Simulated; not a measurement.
# SnF2N2H4, r2SCANh: a self-consistent calculation at fixed positions

Program: an electronic-structure code (development build), plane waves with its own PAW datasets. The cell is strained, with displaced atoms. It was generated, and needn't be a real material.

## Input

Lengths are in Å, energies in eV and positions fractional. Keys for the starting density, mixing and convergence are left out.

```yaml
crystal:
  lattice:
    - [0.000337, 3.257561, -0.132414]
    - [5.130326, -1.628225, 0.117338]
    - [1.263589, 0.197924, -4.599492]
  atoms:
    - { symbol: Sn, position: [0.034902, 0.00679, 0.974609] }
    - { symbol: F, position: [0.886748, 0.779098, 0.742889] }
    - { symbol: F, position: [0.111414, 0.232057, 0.253652] }
    - { symbol: "N", position: [0.57835, 0.223681, 0.762963] }
    - { symbol: "N", position: [0.42828, 0.811618, 0.22919] }
    - { symbol: H, position: [0.639827, 0.223574, 0.557767] }
    - { symbol: H, position: [0.376257, 0.778057, 0.436664] }
    - { symbol: H, position: [0.675934, 0.414348, 0.780015] }
    - { symbol: H, position: [0.305869, 0.60985, 0.211647] }
kpoints:
  mp_grid: { grid: [4, 2, 3], shift: [0, 0, 0] }
magnetization:
  spin_polarized: false
scf:
  occupations: { method: fermi_dirac }
hamiltonian:
  pseudopotentials: { kind: paw }
  xc: r2scanh
basis:
  ecutwfc: 500
```

## Result

The hybrid ran on the mesh above. Its free energy and density were then corrected to a 6×4×4 mesh, by adding the change that an r2SCAN run showed between the two meshes.

- Free energy: -8493.2403 eV per cell, -943.6934 eV per atom (its zero depends on the PAW datasets)
- Valence electrons: 42
- k-points at the start of the run: 14
- Spin: not polarised

Electrons near each atom are the smooth valence density's integral over a sphere (radii in Å: Sn 1.40, F 0.96, N 1.02, H 0.66). The spheres may overlap, only waves up to 11 Å⁻¹ are summed, and the values aren't ionic charges.

| Atom | Electrons |
|---|---|
| Sn 1 | 13.33 |
| F 2 | 6.86 |
| F 3 | 6.79 |
| N 4 | 5.59 |
| N 5 | 5.46 |
| H 6 | 1.02 |
| H 7 | 1.07 |
| H 8 | 0.98 |
| H 9 | 0.88 |

Long-wave Fourier components of the smooth valence density, as its integral over the cell times exp(-iG·r), in electrons:

| h k l | d, Å | Re | Im |
|---|---|---|---|
| 0 1 0 | 4.960 | 14.3 | -0.76 |
| 0 0 1 | 4.600 | 9.85 | 1.58 |
| 0 1 1 | 3.908 | 6.40 | 0.68 |
| 1 -1 0 | 3.107 | 10.6 | -1.54 |
| 1 0 0 | 3.068 | 8.90 | -1.59 |
| 0 1 -1 | 3.010 | 10.8 | -1.14 |
| 1 0 1 | 2.762 | -3.87 | -0.68 |
| 1 -1 -1 | 2.575 | -5.59 | -2.97 |
| 1 -1 1 | 2.574 | 19.2 | 0.78 |
| 0 2 0 | 2.480 | -8.11 | 1.14 |
| 0 2 1 | 2.462 | 6.95 | 0.21 |
| 1 0 -1 | 2.385 | 15.5 | -2.54 |
| 1 -2 0 | 2.343 | 5.13 | -0.60 |
| 0 1 2 | 2.326 | 5.44 | 1.79 |

This state isn't known to be the ground state.
